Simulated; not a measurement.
# Be2Sn2K3, PBE: a self-consistent calculation at fixed positions

Program: an electronic-structure code (development build), plane waves with its own PAW datasets. The cell is a known structure type with other elements put in, then strained and with its atoms displaced. It was generated, and needn't be a real material.

## Input

Lengths are in Å, energies in eV and positions fractional. Keys for the starting density, mixing and convergence are left out.

```yaml
crystal:
  lattice:
    - [0.137855, -0.181041, 5.413137]
    - [4.650209, 0.068385, 0.121091]
    - [2.409753, 10.015138, -3.003155]
  atoms:
    - { symbol: Be, position: [0.438616, 0.069919, 0.874854] }
    - { symbol: Be, position: [0.567187, 0.941565, 0.124877] }
    - { symbol: Sn, position: [0.358511, 0.642999, 0.719693] }
    - { symbol: Sn, position: [0.640296, 0.365417, 0.274226] }
    - { symbol: K, position: [0.990948, 0.507793, 0.996784] }
    - { symbol: K, position: [0.183422, 0.822314, 0.365168] }
    - { symbol: K, position: [0.825566, 0.182113, 0.635546] }
kpoints:
  mp_grid: { grid: [4, 4, 2], shift: [0.0, 0.0, 0.0] }
magnetization:
  spin_polarized: false
scf:
  occupations: { method: fermi_dirac }
  lower_state_search: "off"
hamiltonian:
  pseudopotentials: { kind: paw }
  xc: pbe
basis:
  ecutwfc: 420
```

## Result

- Free energy: -16844.9348 eV per cell, -2406.4193 eV per atom (its zero depends on the PAW datasets)
- Energy extrapolated to zero smearing: -16844.8340 eV per cell
- Valence electrons: 59
- k-points at the start of the run: 20
- Spin: not polarised

Electrons near each atom are the smooth valence density's integral over a sphere (radii in Å: Be 1.31, Sn 1.40, K 1.40). The spheres may overlap, only waves up to 11 Å⁻¹ are summed, and the values aren't ionic charges.

| Atom | Electrons |
|---|---|
| Be 1 | 1.33 |
| Be 2 | 1.35 |
| Sn 3 | 12.16 |
| Sn 4 | 12.16 |
| K 5 | 7.82 |
| K 6 | 7.84 |
| K 7 | 7.84 |

Long-wave Fourier components of the smooth valence density, as its integral over the cell times exp(-iG·r), in electrons:

| h k l | d, Å | Re | Im |
|---|---|---|---|
| 0 0 1 | 9.869 | -4.64 | 0.11 |
| 1 0 -1 | 5.302 | -4.98 | 0.40 |
| 1 0 0 | 5.115 | -3.78 | 0.22 |
| 0 0 2 | 4.934 | -16.0 | -0.53 |
| 0 1 1 | 4.554 | -13.3 | 0.12 |
| 0 1 0 | 4.487 | -12.8 | 0.55 |
| 1 0 -2 | 4.325 | 11.3 | -0.20 |
| 1 0 1 | 4.035 | 11.0 | 1.27 |
| 0 1 2 | 3.854 | -0.04 | 0.44 |
| 0 1 -1 | 3.736 | -0.26 | -0.23 |
| 1 1 0 | 3.616 | 23.1 | -0.88 |
| 1 -1 -1 | 3.431 | 22.3 | -0.43 |
| 1 1 -1 | 3.420 | -16.9 | 0.54 |
| 1 1 1 | 3.372 | -17.1 | 0.23 |

This state isn't known to be the ground state.
